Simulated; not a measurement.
# IrP, PBE +U: a self-consistent calculation at fixed positions

Program: an electronic-structure code (development build), plane waves with its own PAW datasets. The cell is a known structure type with other elements put in, at an estimated volume. It was generated, and needn't be a real material.

## Input

Lengths are in Å, energies in eV and positions fractional. Keys for the starting density, mixing and convergence are left out.

```yaml
crystal:
  lattice:
    - [0.0, 2.77943677, 2.77943677]
    - [2.77943677, 0.0, 2.77943677]
    - [2.77943677, 2.77943677, 0.0]
  atoms:
    - { symbol: Ir, position: [0.0, 0.0, 0.0], spin: 4.0 }
    - { symbol: P, position: [0.25, 0.25, 0.25] }
kpoints:
  mp_grid: { grid: [6, 6, 6], shift: [0.0, 0.0, 0.0] }
magnetization:
  spin_polarized: true
scf:
  occupations: { method: fermi_dirac }
hamiltonian:
  pseudopotentials: { kind: paw }
  xc: pbe
  hubbard:
    projectors: all-electron-ortho-atomic
    sites: [{ species: Ir, l: d, u_eff: 2.33 }]
basis:
  ecutwfc: 420
```

## Result

- Free energy: -12689.5443 eV per cell, -6344.7722 eV per atom (its zero depends on the PAW datasets)
- Energy extrapolated to zero smearing: -12689.5233 eV per cell
- Valence electrons: 22
- k-points at the start of the run: 16
- Spin: collinear, with every site's spin moment under 0.01 μB

Electrons near each atom are the smooth valence density's integral over a sphere (radii in Å: Ir 1.40, P 1.39). The spheres may overlap, only waves up to 11 Å⁻¹ are summed, and the values aren't ionic charges.

| Atom | Electrons |
|---|---|
| Ir 1 | 15.98 |
| P 2 | 4.72 |

Eigenvalues of the Hubbard occupation matrices (spin up; spin down):

- Ir 1 5d: 0.74 0.74 0.74 0.91 0.91; 0.74 0.74 0.74 0.91 0.91

Long-wave Fourier components of the smooth valence density, as its integral over the cell times exp(-iG·r), in electrons:

| h k l | d, Å | Re | Im |
|---|---|---|---|
| 0 0 1 | 3.209 | 10.6 | -1.93 |
| 0 1 0 | 3.209 | 10.6 | -1.93 |
| 1 0 0 | 3.209 | 10.6 | -1.93 |
| 1 1 1 | 3.209 | 10.6 | 1.93 |
| 0 1 1 | 2.779 | 7.79 | 0.00 |
| 1 0 1 | 2.779 | 7.79 | 0.00 |
| 1 1 0 | 2.779 | 7.79 | 0.00 |
| 1 2 1 | 1.965 | 5.78 | 0.00 |
| 2 1 1 | 1.965 | 5.78 | 0.00 |
| 0 1 -1 | 1.965 | 5.78 | 0.00 |
| 1 0 -1 | 1.965 | 5.78 | 0.00 |
| 1 1 2 | 1.965 | 5.78 | 0.00 |
| 1 -1 0 | 1.965 | 5.78 | 0.00 |
| 0 1 2 | 1.676 | 3.89 | -0.12 |

This state isn't known to be the ground state.
